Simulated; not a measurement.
# Rh2Ge2Ir2, a composed functional: a self-consistent calculation at fixed positions

Program: an electronic-structure code (development build), plane waves with its own PAW datasets. The cell is a known structure type with other elements put in, then strained and with its atoms displaced. It was generated, and needn't be a real material.

## Input

Lengths are in Å, energies in eV and positions fractional. Keys for the starting density, mixing and convergence are left out.

```yaml
crystal:
  lattice:
    - [3.875602, -0.000976, -0.002554]
    - [-0.000976, 3.879834, 0.003768]
    - [-0.004216, 0.006219, 6.407216]
  atoms:
    - { symbol: Rh, position: [0.776494, 0.261949, 0.499021] }
    - { symbol: Rh, position: [0.258631, 0.755429, 0.48749] }
    - { symbol: Ge, position: [0.225252, 0.254813, 0.731436] }
    - { symbol: Ge, position: [0.748128, 0.779131, 0.237916] }
    - { symbol: Ir, position: [0.255723, 0.213513, 0.168745] }
    - { symbol: Ir, position: [0.7711, 0.785123, 0.851818] }
kpoints:
  mp_grid: { grid: [5, 5, 3], shift: [0.0, 0.0, 0.5] }
magnetization:
  spin_polarized: false
scf:
  occupations: { method: fermi_dirac }
  lower_state_search: "off"
hamiltonian:
  pseudopotentials: { kind: paw }
  xc: { exchange: { rpbe: 0.46, slater: 0.54 }, correlation: pbesol }
basis:
  ecutwfc: 420
```

## Result

- Free energy: -44646.5124 eV per cell, -7441.0854 eV per atom (its zero depends on the PAW datasets)
- Energy extrapolated to zero smearing: -44646.4101 eV per cell
- Valence electrons: 96
- k-points at the start of the run: 38
- Spin: not polarised

Electrons near each atom are the smooth valence density's integral over a sphere (radii in Å: Rh 1.40, Ge 1.40, Ir 1.40). The spheres may overlap, only waves up to 11 Å⁻¹ are summed, and the values aren't ionic charges.

| Atom | Electrons |
|---|---|
| Rh 1 | 16.54 |
| Rh 2 | 16.52 |
| Ge 3 | 13.32 |
| Ge 4 | 13.36 |
| Ir 5 | 15.76 |
| Ir 6 | 15.70 |

Long-wave Fourier components of the smooth valence density, as its integral over the cell times exp(-iG·r), in electrons:

| h k l | d, Å | Re | Im |
|---|---|---|---|
| 0 0 1 | 6.407 | -14.6 | -2.39 |
| 0 1 0 | 3.880 | 6.62 | -0.11 |
| 1 0 0 | 3.876 | 4.18 | -0.11 |
| 0 1 1 | 3.322 | 6.45 | 0.70 |
| 1 0 -1 | 3.318 | -1.96 | -0.04 |
| 0 1 -1 | 3.316 | 0.14 | 5.58 |
| 1 0 1 | 3.314 | 0.32 | 6.43 |
| 0 0 2 | 3.204 | -5.68 | -0.80 |
| 1 -1 0 | 2.743 | 15.9 | 2.99 |
| 1 1 0 | 2.741 | -15.9 | -1.46 |
| 1 -1 -1 | 2.523 | 28.6 | -2.09 |
| 1 1 1 | 2.521 | -26.9 | 4.21 |
| 1 1 -1 | 2.520 | -24.6 | 4.03 |
| 1 -1 1 | 2.519 | 23.8 | -1.34 |

This state isn't known to be the ground state.
